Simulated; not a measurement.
# Na2O2Hg, a composed functional: a self-consistent calculation at fixed positions

Program: an electronic-structure code (development build), plane waves with its own PAW datasets. The cell is strained, with displaced atoms. It was generated, and needn't be a real material.

## Input

Lengths are in Å, energies in eV and positions fractional. Keys for the starting density, mixing and convergence are left out.

```yaml
crystal:
  lattice:
    - [-0.010131, 3.394842, 0.007176]
    - [3.385633, -0.010131, -0.010471]
    - [1.708153, 1.678373, -6.663776]
  atoms:
    - { symbol: Na, position: [0.3275, 0.3255, 0.338302] }
    - { symbol: Na, position: [0.663753, 0.665802, 0.642645] }
    - { symbol: O, position: [0.168291, 0.185855, 0.694396] }
    - { symbol: O, position: [0.89701, 0.870222, 0.286438] }
    - { symbol: Hg, position: [0.019726, 0.992793, 0.985777] }
kpoints:
  mp_grid: { grid: [6, 6, 3], shift: [0.0, 0.0, 0.5] }
magnetization:
  spin_polarized: false
scf:
  occupations: { method: gaussian, width: 0.0168 }
  lower_state_search: "off"
hamiltonian:
  pseudopotentials: { kind: paw }
  xc: { exchange: { rpbe: 0.58, slater: 0.42 }, correlation: lyp }
basis:
  ecutwfc: 420
```

## Result

- Free energy: -17718.9718 eV per cell, -3543.7944 eV per atom (its zero depends on the PAW datasets)
- Energy extrapolated to zero smearing: -17718.9718 eV per cell
- Valence electrons: 50
- k-points at the start of the run: 56
- Spin: not polarised

Electrons near each atom are the smooth valence density's integral over a sphere (radii in Å: Na 1.40, O 0.95, Hg 1.40). The spheres may overlap, only waves up to 11 Å⁻¹ are summed, and the values aren't ionic charges.

| Atom | Electrons |
|---|---|
| Na 1 | 8.44 |
| Na 2 | 8.45 |
| O 3 | 5.63 |
| O 4 | 5.59 |
| Hg 5 | 18.88 |

Long-wave Fourier components of the smooth valence density, as the integral over the cell of the density times exp(-iG·r), in electrons:

| h k l | d, Å | Re | Im |
|---|---|---|---|
| 0 0 1 | 6.662 | 4.95 | 0.81 |
| 0 0 2 | 3.331 | 0.49 | 0.85 |
| 1 0 0 | 3.293 | 12.6 | -3.13 |
| 1 0 1 | 3.286 | 12.5 | -1.72 |
| 0 1 1 | 3.286 | 13.3 | 0.55 |
| 0 1 0 | 3.276 | 11.8 | -0.49 |
| 1 0 -1 | 2.703 | 16.4 | -0.81 |
| 0 1 2 | 2.700 | 15.9 | 4.79 |
| 1 0 2 | 2.692 | 15.7 | 3.14 |
| 0 1 -1 | 2.684 | 16.1 | 0.97 |
| 1 -1 0 | 2.404 | 29.1 | -1.89 |
| 1 1 1 | 2.390 | 28.6 | -0.84 |
| 1 -1 -1 | 2.267 | 1.32 | -1.88 |
| 1 -1 1 | 2.256 | -0.51 | -1.22 |

This state isn't known to be the ground state.
